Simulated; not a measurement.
# NSi, r2SCAN: a self-consistent calculation at fixed positions

Program: an electronic-structure code (development build), plane waves with its own PAW datasets. The cell is a known structure type with other elements put in, at an estimated volume, with no exact symmetry. It was generated, and needn't be a real material.

## Input

Lengths are in Å, energies in eV and positions fractional. Keys for the starting density, mixing and convergence are left out.

```yaml
crystal:
  lattice:
    - [-0.07164735, 2.09953748, 2.06587089]
    - [2.05648493, -0.02303899, 2.01726253]
    - [2.0050716, 1.99951579, 0.02837434]
  atoms:
    - { symbol: "N", position: [0.484062, 0.514263, 0.499254] }
    - { symbol: Si, position: [0.00753, 0.995761, 0.993142] }
kpoints:
  mp_grid: { grid: [7, 7, 8], shift: [0.5, 0.0, 0.0] }
magnetization:
  spin_polarized: false
scf:
  occupations: { method: gaussian, width: 0.0302 }
  lower_state_search: "off"
hamiltonian:
  pseudopotentials: { kind: paw }
  xc: r2scan
basis:
  ecutwfc: 500
```

## Result

- Free energy: -1022.6839 eV per cell, -511.3419 eV per atom (its zero depends on the PAW datasets)
- Energy extrapolated to zero smearing: -1022.6837 eV per cell
- Valence electrons: 9
- k-points at the start of the run: 197
- Spin: not polarised

Electrons near each atom are the smooth valence density's integral over a sphere (radii in Å: N 1.02, Si 1.40). The spheres may overlap, only waves up to 11 Å⁻¹ are summed, and the values aren't ionic charges.

| Atom | Electrons |
|---|---|
| N 1 | 5.12 |
| Si 2 | 4.24 |

Long-wave Fourier components of the smooth valence density, as its integral over the cell times exp(-iG·r), in electrons:

| h k l | d, Å | Re | Im |
|---|---|---|---|
| 1 0 0 | 2.453 | -2.32 | -0.30 |
| 0 1 0 | 2.376 | -2.29 | 0.25 |
| 1 1 1 | 2.343 | -2.30 | -0.03 |
| 0 0 1 | 2.300 | -2.28 | 0.00 |
| 0 1 1 | 2.064 | 2.35 | -0.20 |
| 1 0 1 | 2.057 | 2.32 | 0.25 |
| 1 1 0 | 2.026 | 2.27 | 0.02 |
| 1 -1 0 | 1.502 | 0.84 | 0.22 |
| 2 1 1 | 1.471 | 0.76 | 0.12 |
| 1 0 -1 | 1.452 | 0.71 | 0.11 |
| 1 2 1 | 1.440 | 0.68 | -0.08 |
| 0 1 -1 | 1.417 | 0.61 | -0.07 |
| 1 1 2 | 1.416 | 0.61 | 0.00 |
| 2 0 1 | 1.274 | -0.69 | -0.11 |

This state isn't known to be the ground state.
